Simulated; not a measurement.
# Ba4Zn4S4O4, PBEsol: a self-consistent calculation at fixed positions

Program: an electronic-structure code (development build), plane waves with its own PAW datasets. The cell is a slab in vacuum. It was generated, and needn't be a real material.

## Input

Lengths are in Å, energies in eV and positions fractional. Keys for the starting density, mixing and convergence are left out.

```yaml
crystal:
  lattice:
    - [6.038023, 0.0, 0.0]
    - [0.000505, -6.772152, 0.0]
    - [0.0, 0.0, 17.408316]
  atoms:
    - { symbol: Ba, position: [0.758743, 0.360055, 0.191219] }
    - { symbol: Ba, position: [0.762097, 0.552013, 0.409848] }
    - { symbol: Ba, position: [0.247034, 0.798031, 0.025998] }
    - { symbol: Ba, position: [0.245443, 0.97185, 0.233746] }
    - { symbol: Zn, position: [0.761498, 0.928928, 0.135914] }
    - { symbol: Zn, position: [0.753429, 0.081775, 0.348747] }
    - { symbol: Zn, position: [0.250577, 0.245064, 0.088307] }
    - { symbol: Zn, position: [0.221931, 0.432867, 0.30517] }
    - { symbol: S, position: [0.730059, 0.658403, 0.045598] }
    - { symbol: S, position: [0.752855, 0.817826, 0.256952] }
    - { symbol: S, position: [0.244828, 0.504519, 0.176604] }
    - { symbol: S, position: [0.244647, 0.687951, 0.388538] }
    - { symbol: O, position: [0.995955, 0.067131, 0.112607] }
    - { symbol: O, position: [0.01114, 0.250945, 0.323748] }
    - { symbol: O, position: [0.496486, 0.091082, 0.108118] }
    - { symbol: O, position: [0.487648, 0.247605, 0.333764] }
kpoints:
  mp_grid: { grid: [3, 3, 1], shift: [0.5, 0.5, 0.0] }
magnetization:
  spin_polarized: false
scf:
  occupations: { method: fermi_dirac }
  lower_state_search: "off"
hamiltonian:
  pseudopotentials: { kind: paw }
  xc: pbesol
basis:
  ecutwfc: 420
```

## Result

- Free energy: -42369.8634 eV per cell, -2648.1165 eV per atom (its zero depends on the PAW datasets)
- Energy extrapolated to zero smearing: -42369.8615 eV per cell
- Valence electrons: 136
- k-points at the start of the run: 5
- Spin: not polarised

Electrons near each atom are the smooth valence density's integral over a sphere (radii in Å: Ba 1.40, Zn 1.40, S 1.32, O 0.95). The spheres may overlap, only waves up to 11 Å⁻¹ are summed, and the values aren't ionic charges.

| Atom | Electrons |
|---|---|
| Ba 1 | 7.37 |
| Ba 2 | 7.33 |
| Ba 3 | 7.34 |
| Ba 4 | 7.39 |
| Zn 5 | 12.18 |
| Zn 6 | 11.43 |
| Zn 7 | 11.69 |
| Zn 8 | 11.97 |
| S 9 | 5.25 |
| S 10 | 5.38 |
| S 11 | 5.38 |
| S 12 | 5.28 |
| O 13 | 5.71 |
| O 14 | 5.64 |
| O 15 | 5.63 |
| O 16 | 5.53 |

Long-wave Fourier components of the smooth valence density, as its integral over the cell times exp(-iG·r), in electrons:

| h k l | d, Å | Re | Im |
|---|---|---|---|
| 0 0 1 | 17.408 | 19.8 | -96.1 |
| 0 0 2 | 8.704 | -19.5 | -9.09 |
| 0 1 0 | 6.772 | 9.67 | -13.7 |
| 0 1 1 | 6.311 | -1.04 | -4.17 |
| 0 1 -1 | 6.311 | 32.6 | 10.5 |
| 1 0 0 | 6.038 | 3.83 | -0.76 |
| 0 0 3 | 5.803 | 15.7 | -26.1 |
| 1 0 1 | 5.705 | 0.26 | -12.1 |
| 1 0 -1 | 5.705 | -2.06 | -4.55 |
| 0 1 2 | 5.345 | 0.53 | -3.72 |
| 0 1 -2 | 5.345 | -2.03 | 32.5 |
| 1 0 2 | 4.961 | -6.62 | -0.90 |
| 1 0 -2 | 4.961 | 0.10 | -2.24 |
| 1 1 0 | 4.507 | -9.02 | 14.8 |

This state isn't known to be the ground state.
